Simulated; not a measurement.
# CeN, a composed functional: a self-consistent calculation at fixed positions

Program: an electronic-structure code (development build), plane waves with its own PAW datasets. The cell matches entry 9008612 of the Crystallography Open Database, at 1.019 times its volume per atom.

## Input

Lengths are in Å, energies in eV and positions fractional. Keys for the starting density, mixing and convergence are left out.

```yaml
crystal:
  lattice:
    - [0.0, 2.521214, 2.521214]
    - [2.521214, 0.0, 2.521214]
    - [2.521214, 2.521214, 0.0]
  atoms:
    - { symbol: Ce, position: [0.0, 0.0, 0.0] }
    - { symbol: "N", position: [0.5, 0.5, 0.5] }
kpoints:
  mp_grid: { grid: [6, 6, 6], shift: [0.0, 0.0, 0.0] }
magnetization:
  spin_polarized: false
scf:
  occupations: { method: fermi_dirac }
  lower_state_search: "off"
hamiltonian:
  pseudopotentials: { kind: paw }
  xc:
    exchange: { pbe: { weight: 1.0, kappa: 0.894, mu: 0.1673 } }
    correlation: { pbe: { weight: 1.0, beta: 0.0464 } }
basis:
  ecutwfc: 420
```

## Result

- Free energy: -6917.9300 eV per cell, -3458.9650 eV per atom (its zero depends on the PAW datasets)
- Energy extrapolated to zero smearing: -6917.8862 eV per cell
- Valence electrons: 17
- k-points at the start of the run: 16
- Spin: not polarised

Electrons near each atom are the smooth valence density's integral over a sphere (radii in Å: Ce 1.40, N 1.02). The spheres may overlap, only waves up to 11 Å⁻¹ are summed, and the values aren't ionic charges.

| Atom | Electrons |
|---|---|
| Ce 1 | 9.45 |
| N 2 | 4.79 |

Long-wave Fourier components of the smooth valence density, as its integral over the cell times exp(-iG·r), in electrons:

| h k l | d, Å | Re | Im |
|---|---|---|---|
| 0 0 1 | 2.911 | 0.95 | 0.00 |
| 0 1 0 | 2.911 | 0.95 | 0.00 |
| 1 0 0 | 2.911 | 0.95 | 0.00 |
| 1 1 1 | 2.911 | 0.95 | 0.00 |
| 0 1 1 | 2.521 | 6.12 | 0.00 |
| 1 0 1 | 2.521 | 6.12 | 0.00 |
| 1 1 0 | 2.521 | 6.12 | 0.00 |
| 0 1 -1 | 1.783 | 2.29 | 0.00 |
| 1 0 -1 | 1.783 | 2.29 | 0.00 |
| 1 1 2 | 1.783 | 2.29 | 0.00 |
| 1 2 1 | 1.783 | 2.29 | 0.00 |
| 1 -1 0 | 1.783 | 2.29 | 0.00 |
| 2 1 1 | 1.783 | 2.29 | 0.00 |
| 0 1 2 | 1.520 | -1.16 | 0.00 |

This state isn't known to be the ground state.
